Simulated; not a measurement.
# C2Ga3Be, r2SCAN: a self-consistent calculation at fixed positions

Program: an electronic-structure code (development build), plane waves with its own PAW datasets. The cell is a crystal's, with a point defect. It was generated, and needn't be a real material.

## Input

Lengths are in Å, energies in eV and positions fractional. Keys for the starting density, mixing and convergence are left out.

```yaml
crystal:
  lattice:
    - [2.03119, 3.520062, 0.000251]
    - [-2.032559, 3.520851, -0.000638]
    - [0.001074, -0.00027, 4.907345]
  atoms:
    - { symbol: C, position: [0.335269, 0.352435, 0.153217] }
    - { symbol: C, position: [0.643848, 0.692331, 0.879002] }
    - { symbol: Ga, position: [0.919553, 0.025588, 0.012551] }
    - { symbol: Ga, position: [0.329446, 0.360138, 0.657428] }
    - { symbol: Ga, position: [0.659046, 0.700002, 0.412884] }
    - { symbol: Be, position: [0.920711, 0.014402, 0.49068] }
kpoints:
  mp_grid: { grid: [5, 5, 4], shift: [0.0, 0.0, 0.0] }
magnetization:
  spin_polarized: false
scf:
  occupations: { method: fermi_dirac }
  lower_state_search: "off"
hamiltonian:
  pseudopotentials: { kind: paw }
  xc: r2scan
total_charge: -2
basis:
  ecutwfc: 500
```

## Result

- Free energy: -11934.1427 eV per cell, -1989.0238 eV per atom (its zero depends on the PAW datasets)
- Energy extrapolated to zero smearing: -11934.0924 eV per cell
- Valence electrons: 51
- k-points at the start of the run: 51
- Spin: not polarised

Electrons near each atom are the smooth valence density's integral over a sphere (radii in Å: C 1.06, Ga 1.40, Be 1.31). The spheres may overlap, only waves up to 11 Å⁻¹ are summed, and the values aren't ionic charges.

| Atom | Electrons |
|---|---|
| C 1 | 3.53 |
| C 2 | 3.59 |
| Ga 3 | 12.49 |
| Ga 4 | 12.54 |
| Ga 5 | 12.63 |
| Be 6 | 2.55 |

Long-wave Fourier components of the smooth valence density, as its integral over the cell times exp(-iG·r), in electrons:

| h k l | d, Å | Re | Im |
|---|---|---|---|
| 0 0 1 | 4.907 | -1.58 | 2.11 |
| 1 1 0 | 3.521 | -2.27 | 5.39 |
| 0 1 0 | 3.520 | -1.33 | 0.53 |
| 1 0 0 | 3.519 | -3.72 | 4.67 |
| 0 1 -1 | 2.861 | 5.21 | -0.85 |
| 1 1 -1 | 2.861 | 20.2 | 4.41 |
| 1 1 1 | 2.860 | 5.93 | 3.24 |
| 1 0 1 | 2.860 | 19.9 | 0.33 |
| 0 1 1 | 2.860 | 19.3 | -7.78 |
| 1 0 -1 | 2.859 | 4.08 | 3.80 |
| 0 0 2 | 2.454 | 8.26 | -1.35 |
| 1 2 0 | 2.033 | 22.5 | -3.90 |
| 2 1 0 | 2.032 | 20.9 | 3.66 |
| 1 -1 0 | 2.032 | 21.5 | 7.98 |

This state isn't known to be the ground state.
